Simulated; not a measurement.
# Cl8Na4Ti2, a composed functional: a self-consistent calculation at fixed positions

Program: an electronic-structure code (development build), plane waves with its own PAW datasets. The cell is a slab in vacuum. It was generated, and needn't be a real material.

## Input

Lengths are in Å, energies in eV and positions fractional. Keys for the starting density, mixing and convergence are left out.

```yaml
crystal:
  lattice:
    - [6.969687, 0.0, 0.0]
    - [-0.77025, -11.771724, 0.0]
    - [0.0, 0.0, 20.33640398]
  atoms:
    - { symbol: Cl, position: [0.231352, 0.504173, 0.48653178] }
    - { symbol: Cl, position: [0.790755, 0.444539, 0.46587118] }
    - { symbol: Cl, position: [0.729329, 0.90187, 0.56417053] }
    - { symbol: Cl, position: [0.271969, 0.979049, 0.57546419] }
    - { symbol: Cl, position: [0.123918, 0.247879, 0.5355009] }
    - { symbol: Cl, position: [0.874758, 0.686175, 0.41796967] }
    - { symbol: Cl, position: [0.654928, 0.150386, 0.51989983] }
    - { symbol: Cl, position: [0.399998, 0.813183, 0.44463625] }
    - { symbol: Na, position: [0.414586, 0.313357, 0.44364653] }
    - { symbol: Na, position: [0.591018, 0.644617, 0.51839715] }
    - { symbol: Na, position: [0.902694, 0.173939, 0.41811049] }
    - { symbol: Na, position: [0.092139, 0.783192, 0.53751102] }
    - { symbol: Ti, position: [0.999144, 0.433713, 0.58203033] }
    - { symbol: Ti, position: [0.524141, 0.978845, 0.47909708] }
kpoints:
  mp_grid: { grid: [3, 2, 1], shift: [0.0, 0.0, 0.0] }
magnetization:
  spin_polarized: false
scf:
  occupations: { method: gaussian, width: 0.0215 }
  lower_state_search: "off"
hamiltonian:
  pseudopotentials: { kind: paw }
  xc: { exchange: { rpw86: 0.86, pbe: 0.14 }, correlation: pbe }
efield:
  axis: 3
  dipole_correction: true
  amplitude: 0.108
basis:
  ecutwfc: 420
```

## Result

- Free energy: -19766.8405 eV per cell, -1411.9172 eV per atom (its zero depends on the PAW datasets)
- Energy extrapolated to zero smearing: -19766.8309 eV per cell
- Valence electrons: 116
- k-points at the start of the run: 4
- Spin: not polarised

Electrons near each atom are the smooth valence density's integral over a sphere (radii in Å: Cl 1.28, Na 1.40, Ti 1.40). The spheres may overlap, only waves up to 11 Å⁻¹ are summed, and the values aren't ionic charges.

| Atom | Electrons |
|---|---|
| Cl 1 | 6.17 |
| Cl 2 | 6.14 |
| Cl 3 | 6.18 |
| Cl 4 | 6.16 |
| Cl 5 | 6.18 |
| Cl 6 | 6.14 |
| Cl 7 | 6.23 |
| Cl 8 | 6.26 |
| Na 9 | 8.16 |
| Na 10 | 8.15 |
| Na 11 | 8.15 |
| Na 12 | 8.18 |
| Ti 13 | 10.40 |
| Ti 14 | 10.82 |

Long-wave Fourier components of the smooth valence density, as the integral over the cell of the density times exp(-iG·r), in electrons:

| h k l | d, Å | Re | Im |
|---|---|---|---|
| 0 0 1 | 20.336 | -108 | 0.26 |
| 0 1 0 | 11.772 | 1.17 | -0.21 |
| 0 1 1 | 10.188 | -2.67 | 0.78 |
| 0 1 -1 | 10.188 | 0.43 | -0.91 |
| 0 0 2 | 10.168 | 85.8 | -0.41 |
| 0 1 2 | 7.695 | 4.29 | -0.81 |
| 0 1 -2 | 7.695 | -2.36 | 2.65 |
| 1 0 0 | 6.955 | 0.73 | 3.63 |
| 0 0 3 | 6.779 | -56.3 | 0.41 |
| 1 0 1 | 6.581 | 5.45 | 2.14 |
| 1 0 -1 | 6.581 | -2.90 | -8.30 |
| 1 -1 0 | 6.167 | -16.7 | 7.45 |
| 1 -1 1 | 5.901 | 14.7 | -9.72 |
| 1 -1 -1 | 5.901 | 16.1 | -4.44 |

This state isn't known to be the ground state.
